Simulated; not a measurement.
# Sb2Bi3Te2S4, r2SCAN: a self-consistent calculation at fixed positions

Program: an electronic-structure code (development build), plane waves with its own PAW datasets. The cell is a known structure type with other elements put in, then strained and with its atoms displaced. It was generated, and needn't be a real material.

## Input

Lengths are in Å, energies in eV and positions fractional. Keys for the starting density, mixing and convergence are left out.

```yaml
crystal:
  lattice:
    - [4.154795, 0.098755, 0.004697]
    - [-1.991873, 3.542036, 0.135863]
    - [-2.026328, 1.91428, 20.597711]
  atoms:
    - { symbol: Sb, position: [0.048735, 0.937812, 0.160887] }
    - { symbol: Sb, position: [0.943961, 0.06344, 0.836339] }
    - { symbol: Bi, position: [0.783337, 0.230201, 0.331885] }
    - { symbol: Bi, position: [0.222681, 0.791241, 0.667346] }
    - { symbol: Bi, position: [0.507723, 0.508581, 0.497836] }
    - { symbol: Te, position: [0.680644, 0.324048, 0.074468] }
    - { symbol: Te, position: [0.306424, 0.691839, 0.925055] }
    - { symbol: S, position: [0.419404, 0.594826, 0.246379] }
    - { symbol: S, position: [0.570591, 0.420092, 0.751088] }
    - { symbol: S, position: [0.135739, 0.857882, 0.415014] }
    - { symbol: S, position: [0.860494, 0.13425, 0.583465] }
kpoints:
  mp_grid: { grid: [5, 5, 1], shift: [0.0, 0.5, 0.0] }
magnetization:
  spin_polarized: false
scf:
  occupations: { method: fermi_dirac }
  lower_state_search: "off"
hamiltonian:
  pseudopotentials: { kind: paw }
  xc: r2scan
basis:
  ecutwfc: 500
```

## Result

- Free energy: -67845.3015 eV per cell, -6167.7547 eV per atom (its zero depends on the PAW datasets)
- Energy extrapolated to zero smearing: -67845.1973 eV per cell
- Valence electrons: 131
- k-points at the start of the run: 13
- Spin: not polarised

Electrons near each atom are the smooth valence density's integral over a sphere (radii in Å: Sb 1.40, Bi 1.40, Te 1.40, S 1.32). The spheres may overlap, only waves up to 11 Å⁻¹ are summed, and the values aren't ionic charges.

| Atom | Electrons |
|---|---|
| Sb 1 | 12.89 |
| Sb 2 | 12.88 |
| Bi 3 | 12.62 |
| Bi 4 | 12.63 |
| Bi 5 | 12.65 |
| Te 6 | 14.04 |
| Te 7 | 14.03 |
| S 8 | 5.20 |
| S 9 | 5.21 |
| S 10 | 5.23 |
| S 11 | 5.22 |

Long-wave Fourier components of the smooth valence density, as its integral over the cell times exp(-iG·r), in electrons:

| h k l | d, Å | Re | Im |
|---|---|---|---|
| 0 0 1 | 20.509 | 4.32 | -0.10 |
| 0 0 2 | 10.255 | -0.89 | 0.02 |
| 0 0 3 | 6.836 | -9.07 | -0.99 |
| 0 0 4 | 5.127 | -17.2 | 0.18 |
| 0 0 5 | 4.102 | -21.9 | -0.41 |
| 1 0 0 | 3.670 | 3.34 | 0.36 |
| 1 0 -1 | 3.626 | -7.43 | -0.57 |
| 1 0 1 | 3.599 | 19.8 | -0.58 |
| 0 1 1 | 3.588 | -6.32 | 1.46 |
| 0 1 0 | 3.559 | 2.74 | 0.97 |
| 1 -1 -1 | 3.522 | 4.84 | -0.46 |
| 0 1 2 | 3.510 | -14.3 | 0.09 |
| 1 -1 0 | 3.482 | -5.08 | -1.38 |
| 1 0 -2 | 3.479 | -15.1 | -0.33 |

This state isn't known to be the ground state.
